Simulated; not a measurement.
# B3Si6, a composed functional: a self-consistent calculation at fixed positions

Program: an electronic-structure code (development build), plane waves with its own PAW datasets. The cell is a known structure type with other elements put in, at an estimated volume. It was generated, and needn't be a real material.

## Input

Lengths are in Å, energies in eV and positions fractional. Keys for the starting density, mixing and convergence are left out.

```yaml
crystal:
  lattice:
    - [4.260857, 0.0, 0.0]
    - [-2.130428, 3.69001, 0.0]
    - [0.0, 0.0, 6.124747]
  atoms:
    - { symbol: B, position: [0.5, 0.5, 0.16667] }
    - { symbol: B, position: [0.0, 0.5, 0.83333] }
    - { symbol: B, position: [0.5, 0.0, 0.5] }
    - { symbol: Si, position: [0.16559, 0.33118, 0.5] }
    - { symbol: Si, position: [0.83441, 0.16559, 0.16667] }
    - { symbol: Si, position: [0.66882, 0.83441, 0.83333] }
    - { symbol: Si, position: [0.83441, 0.66882, 0.5] }
    - { symbol: Si, position: [0.16559, 0.83441, 0.16667] }
    - { symbol: Si, position: [0.33118, 0.16559, 0.83333] }
kpoints:
  mp_grid: { grid: [5, 5, 3], shift: [0.0, 0.0, 0.0] }
magnetization:
  spin_polarized: false
scf:
  occupations: { method: tetrahedron }
  lower_state_search: "off"
hamiltonian:
  pseudopotentials: { kind: paw }
  xc: { exchange: { pbe: 0.38, b88: 0.62 }, correlation: lyp }
basis:
  ecutwfc: 420
```

## Result

- Free energy: -4285.2472 eV per cell, -476.1386 eV per atom (its zero depends on the PAW datasets)
- Valence electrons: 33
- k-points at the start of the run: 10
- Spin: not polarised

Electrons near each atom are the smooth valence density's integral over a sphere (radii in Å: B 1.15, Si 1.40). The spheres may overlap, only waves up to 11 Å⁻¹ are summed, and the values aren't ionic charges.

| Atom | Electrons |
|---|---|
| B 1 | 2.72 |
| B 2 | 2.72 |
| B 3 | 2.72 |
| Si 4 | 3.91 |
| Si 5 | 3.91 |
| Si 6 | 3.91 |
| Si 7 | 3.91 |
| Si 8 | 3.91 |
| Si 9 | 3.91 |

Long-wave Fourier components of the smooth valence density, as its integral over the cell times exp(-iG·r), in electrons:

| h k l | d, Å | Re | Im |
|---|---|---|---|
| 1 0 0 | 3.690 | 0.04 | 0.00 |
| 0 1 0 | 3.690 | 0.04 | 0.00 |
| 1 -1 0 | 3.690 | 0.04 | 0.00 |
| 1 0 1 | 3.161 | 0.22 | 0.39 |
| 1 0 -1 | 3.161 | 0.22 | -0.39 |
| 0 1 1 | 3.161 | -0.45 | 0.00 |
| 0 1 -1 | 3.161 | -0.45 | 0.00 |
| 1 -1 1 | 3.161 | 0.22 | -0.39 |
| 1 -1 -1 | 3.161 | 0.22 | 0.39 |
| 0 1 2 | 2.357 | 0.91 | 0.00 |
| 0 1 -2 | 2.357 | 0.91 | 0.00 |
| 1 0 2 | 2.357 | -0.46 | 0.79 |
| 1 0 -2 | 2.357 | -0.46 | -0.79 |
| 1 -1 2 | 2.357 | -0.46 | -0.79 |

This state isn't known to be the ground state.
